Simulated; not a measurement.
# Co5Ho, PBE with spin-orbit coupling: a self-consistent calculation at fixed positions

Program: an electronic-structure code (development build), plane waves with its own PAW datasets. The cell matches entry 1525428 of the Crystallography Open Database, at 1.010 times its volume per atom.

## Input

Lengths are in Å, energies in eV and positions fractional. Keys for the starting density, mixing and convergence are left out.

```yaml
crystal:
  lattice:
    - [4.89762056, 0.0, 0.0]
    - [-2.44881028, 4.24146383, 0.0]
    - [0.0, 0.0, 4.01964105]
  atoms:
    - { symbol: Co, position: [0.5, 0.0, 0.5], spin: 3, spin_axis: [0.56582, 0.6887, 0.45337] }
    - { symbol: Co, position: [0.5, 0.5, 0.5], spin: 3, spin_axis: [0.56582, 0.6887, 0.45337] }
    - { symbol: Co, position: [0.0, 0.5, 0.5], spin: 3, spin_axis: [0.56582, 0.6887, 0.45337] }
    - { symbol: Ho, position: [0.0, 0.0, 0.0], spin: 4, spin_axis: [0.56582, 0.6887, 0.45337] }
    - { symbol: Co, position: [0.3333, 0.6667, 0.0], spin: 3, spin_axis: [0.56582, 0.6887, 0.45337] }
    - { symbol: Co, position: [0.6666, 0.3333, 0.0], spin: 3, spin_axis: [0.56582, 0.6887, 0.45337] }
kpoints:
  mp_grid: { grid: [4, 4, 5], shift: [0.0, 0.0, 0.0] }
magnetization:
  noncollinear: true
  spin_orbit: true
scf:
  occupations: { method: methfessel_paxton, width: 0.0204 }
hamiltonian:
  pseudopotentials: { kind: paw_fr }
  xc: pbe
basis:
  ecutwfc: 420
```

## Result

- Free energy: -36964.9204 eV per cell, -6160.8201 eV per atom (its zero depends on the PAW datasets)
- Energy extrapolated to zero smearing: -36964.9204 eV per cell
- Valence electrons: 106
- k-points at the start of the run: 80
- Spin: spinor wavefunctions
- Total spin moment of the cell: about (5.5, 9.5, -0.1) μB

Electrons near each atom are the smooth valence density's integral over a sphere (radii in Å: Co 1.39, Ho 1.40). The spheres may overlap, only waves up to 11 Å⁻¹ are summed, and the values aren't ionic charges. The spin moments are the program's own, under a smooth weight round each atom that overlaps its neighbours', so an atom can show some of a neighbour's spin and they needn't add up to the total.

| Atom | Electrons | Spin moment (x, y, z), μB |
|---|---|---|
| Co 1 | 16.90 | 0.79, 1.36, -0.01 |
| Co 2 | 16.90 | 0.79, 1.36, -0.01 |
| Co 3 | 16.90 | 0.78, 1.36, -0.01 |
| Ho 4 | 18.94 | 1.65, 2.85, -0.02 |
| Co 5 | 16.90 | 0.77, 1.33, -0.01 |
| Co 6 | 16.90 | 0.77, 1.33, -0.01 |

Long-wave Fourier components of the smooth valence density, as its integral over the cell times exp(-iG·r), in electrons:

| h k l | d, Å | Re | Im |
|---|---|---|---|
| 0 1 0 | 4.242 | -12.6 | 0.00 |
| 1 0 0 | 4.242 | -12.6 | 0.00 |
| 1 -1 0 | 4.242 | -12.6 | 0.00 |
| 0 0 1 | 4.020 | 1.77 | 0.00 |
| 0 1 1 | 2.918 | 13.2 | 0.00 |
| 0 1 -1 | 2.918 | 13.2 | 0.00 |
| 1 0 1 | 2.918 | 13.2 | 0.00 |
| 1 0 -1 | 2.918 | 13.2 | 0.00 |
| 1 -1 1 | 2.918 | 13.2 | 0.00 |
| 1 -1 -1 | 2.918 | 13.2 | 0.00 |
| 1 1 0 | 2.449 | 22.6 | 0.01 |
| 1 -2 0 | 2.449 | 22.6 | 0.01 |
| 2 -1 0 | 2.449 | 22.6 | 0.01 |
| 0 2 0 | 2.121 | 29.9 | 0.00 |

This state isn't known to be the ground state. An open f shell has many self-consistent states, and a run often ends in a higher one.
